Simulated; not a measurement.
# Cl6Ti2, PBE: a self-consistent calculation at fixed positions

Program: an electronic-structure code (development build), plane waves with its own PAW datasets. The cell is strained, with displaced atoms. It was generated, and needn't be a real material.

## Input

Lengths are in Å, energies in eV and positions fractional. Keys for the starting density, mixing and convergence are left out.

```yaml
crystal:
  lattice:
    - [3.035574, 5.249177, -0.020869]
    - [-2.999103, 5.22812, 0.012068]
    - [-0.043546, -3.497274, 5.757525]
  atoms:
    - { symbol: Cl, position: [0.45326, 0.707892, 0.299044] }
    - { symbol: Cl, position: [0.105804, 0.402345, 0.224881] }
    - { symbol: Cl, position: [0.755237, 0.095813, 0.257032] }
    - { symbol: Cl, position: [0.588047, 0.248537, 0.733822] }
    - { symbol: Cl, position: [0.931578, 0.585672, 0.760431] }
    - { symbol: Cl, position: [0.224942, 0.92786, 0.746955] }
    - { symbol: Ti, position: [0.396555, 0.316847, 0.037258] }
    - { symbol: Ti, position: [0.726463, 0.638556, 0.982355] }
kpoints:
  mp_grid: { grid: [4, 4, 3], shift: [0.0, 0.5, 0.0] }
magnetization:
  spin_polarized: false
scf:
  occupations: { method: fermi_dirac, width: 0.0299 }
  lower_state_search: "off"
hamiltonian:
  pseudopotentials: { kind: paw }
  xc: pbe
basis:
  ecutwfc: 420
```

## Result

- Free energy: -11487.2589 eV per cell, -1435.9074 eV per atom (its zero depends on the PAW datasets)
- Energy extrapolated to zero smearing: -11487.2390 eV per cell
- Valence electrons: 66
- k-points at the start of the run: 24
- Spin: not polarised

Electrons near each atom are the smooth valence density's integral over a sphere (radii in Å: Cl 1.28, Ti 1.40). The spheres may overlap, only waves up to 11 Å⁻¹ are summed, and the values aren't ionic charges.

| Atom | Electrons |
|---|---|
| Cl 1 | 6.21 |
| Cl 2 | 6.29 |
| Cl 3 | 6.30 |
| Cl 4 | 6.20 |
| Cl 5 | 6.27 |
| Cl 6 | 6.17 |
| Ti 7 | 11.06 |
| Ti 8 | 10.89 |

Long-wave Fourier components of the smooth valence density, as its integral over the cell times exp(-iG·r), in electrons:

| h k l | d, Å | Re | Im |
|---|---|---|---|
| 0 0 1 | 5.754 | 18.3 | -0.83 |
| 1 1 -1 | 5.015 | -13.5 | 3.12 |
| 1 0 0 | 5.004 | -8.63 | 3.83 |
| 0 1 0 | 5.003 | -11.1 | -2.63 |
| 1 0 -1 | 4.503 | -4.02 | 0.11 |
| 1 1 0 | 4.475 | -6.86 | 2.77 |
| 0 1 -1 | 4.446 | -6.67 | -4.15 |
| 0 1 1 | 3.339 | -11.6 | -0.57 |
| 1 1 -2 | 3.334 | -14.3 | -1.32 |
| 1 0 1 | 3.316 | -6.13 | 5.46 |
| 2 1 -1 | 3.032 | 0.90 | -7.13 |
| 1 -1 0 | 3.017 | 4.59 | -6.81 |
| 1 2 -1 | 3.014 | 2.81 | -1.48 |
| 1 0 -2 | 2.898 | -2.68 | 1.97 |

This state isn't known to be the ground state.
